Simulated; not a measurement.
# IrNa15Cl16, r2SCAN: a self-consistent calculation at fixed positions

Program: an electronic-structure code (development build), plane waves with its own PAW datasets. The cell is a crystal's, with a point defect. It was generated, and needn't be a real material.

## Input

Lengths are in Å, energies in eV and positions fractional. Keys for the starting density, mixing and convergence are left out.

```yaml
crystal:
  lattice:
    - [-5.60540506, 5.60540506, 5.60540506]
    - [5.60540506, -5.60540506, 5.60540506]
    - [5.60540506, 5.60540506, -5.60540506]
  atoms:
    - { symbol: Ir, position: [0.0, 0.0, 0.0], spin: 4.0 }
    - { symbol: Na, position: [0.0, 0.25, 0.75] }
    - { symbol: Na, position: [0.0, 0.5, 0.5] }
    - { symbol: Na, position: [0.0, 0.75, 0.25] }
    - { symbol: Na, position: [0.25, 0.0, 0.75] }
    - { symbol: Na, position: [0.25, 0.25, 0.5] }
    - { symbol: Na, position: [0.25, 0.5, 0.25] }
    - { symbol: Na, position: [0.25, 0.75, 0.0] }
    - { symbol: Na, position: [0.5, 0.0, 0.5] }
    - { symbol: Na, position: [0.5, 0.25, 0.25] }
    - { symbol: Na, position: [0.5, 0.5, 0.0] }
    - { symbol: Na, position: [0.5, 0.75, 0.75] }
    - { symbol: Na, position: [0.75, 0.0, 0.25] }
    - { symbol: Na, position: [0.75, 0.25, 0.0] }
    - { symbol: Na, position: [0.75, 0.5, 0.75] }
    - { symbol: Na, position: [0.75, 0.75, 0.5] }
    - { symbol: Cl, position: [0.5, 0.5, 0.5] }
    - { symbol: Cl, position: [0.5, 0.75, 0.25] }
    - { symbol: Cl, position: [0.5, 0.0, 0.0] }
    - { symbol: Cl, position: [0.5, 0.25, 0.75] }
    - { symbol: Cl, position: [0.75, 0.5, 0.25] }
    - { symbol: Cl, position: [0.75, 0.75, 0.0] }
    - { symbol: Cl, position: [0.75, 0.0, 0.75] }
    - { symbol: Cl, position: [0.75, 0.25, 0.5] }
    - { symbol: Cl, position: [0.0, 0.5, 0.0] }
    - { symbol: Cl, position: [0.0, 0.75, 0.75] }
    - { symbol: Cl, position: [0.0, 0.0, 0.5] }
    - { symbol: Cl, position: [0.0, 0.25, 0.25] }
    - { symbol: Cl, position: [0.25, 0.5, 0.75] }
    - { symbol: Cl, position: [0.25, 0.75, 0.5] }
    - { symbol: Cl, position: [0.25, 0.0, 0.25] }
    - { symbol: Cl, position: [0.25, 0.25, 0.0] }
kpoints:
  mp_grid: { grid: [3, 3, 3], shift: [0.5, 0.5, 0.5] }
magnetization:
  spin_polarized: true
scf:
  occupations: { method: fermi_dirac, width: 0.0478 }
hamiltonian:
  pseudopotentials: { kind: paw }
  xc: r2scan
basis:
  ecutwfc: 500
total_charge: 2
```

## Result

- Free energy: -51680.1041 eV per cell, -1615.0033 eV per atom (its zero depends on the PAW datasets)
- Energy extrapolated to zero smearing: -51680.1040 eV per cell
- Valence electrons: 262
- k-points at the start of the run: 14 (the crystal's symmetry wasn't imposed)
- Spin: collinear, with every site's spin moment under 0.01 μB

Electrons near each atom are the smooth valence density's integral over a sphere (radii in Å: Ir 1.40, Na 1.40, Cl 1.28). The spheres may overlap, only waves up to 11 Å⁻¹ are summed, and the values aren't ionic charges.

| Atom | Electrons |
|---|---|
| Ir 1 | 15.09 |
| Na 2 | 8.25 |
| Na 3 | 8.24 |
| Na 4 | 8.25 |
| Na 5 | 8.25 |
| Na 6 | 8.25 |
| Na 7 | 8.25 |
| Na 8 | 8.25 |
| Na 9 | 8.24 |
| Na 10 | 8.25 |
| Na 11 | 8.24 |
| Na 12 | 8.25 |
| Na 13 | 8.25 |
| Na 14 | 8.25 |
| Na 15 | 8.25 |
| Na 16 | 8.25 |
| Cl 17 | 6.24 |
| Cl 18 | 6.24 |
| Cl 19 | 6.24 |
| Cl 20 | 6.24 |
| Cl 21 | 6.24 |
| Cl 22 | 6.15 |
| Cl 23 | 6.15 |
| Cl 24 | 6.24 |
| Cl 25 | 6.24 |
| Cl 26 | 6.15 |
| Cl 27 | 6.24 |
| Cl 28 | 6.15 |
| Cl 29 | 6.24 |
| Cl 30 | 6.24 |
| Cl 31 | 6.15 |
| Cl 32 | 6.15 |

Long-wave Fourier components of the smooth valence density, as its integral over the cell times exp(-iG·r), in electrons:

| h k l | d, Å | Re | Im |
|---|---|---|---|
| 0 0 1 | 7.927 | 6.81 | 0.00 |
| 0 1 0 | 7.927 | 6.81 | 0.00 |
| 0 1 -1 | 7.927 | 6.81 | 0.00 |
| 1 0 0 | 7.927 | 6.81 | 0.00 |
| 1 0 -1 | 7.927 | 6.81 | 0.00 |
| 1 -1 0 | 7.927 | 6.81 | 0.00 |
| 1 1 -1 | 5.605 | 5.75 | 0.00 |
| 1 -1 1 | 5.605 | 5.75 | 0.00 |
| 1 -1 -1 | 5.605 | 5.75 | 0.00 |
| 0 1 1 | 4.577 | 5.76 | 0.00 |
| 0 1 -2 | 4.577 | 5.76 | 0.00 |
| 1 0 1 | 4.577 | 5.76 | 0.00 |
| 1 0 -2 | 4.577 | 5.76 | 0.00 |
| 1 -2 0 | 4.577 | 5.76 | 0.00 |

This state isn't known to be the ground state.
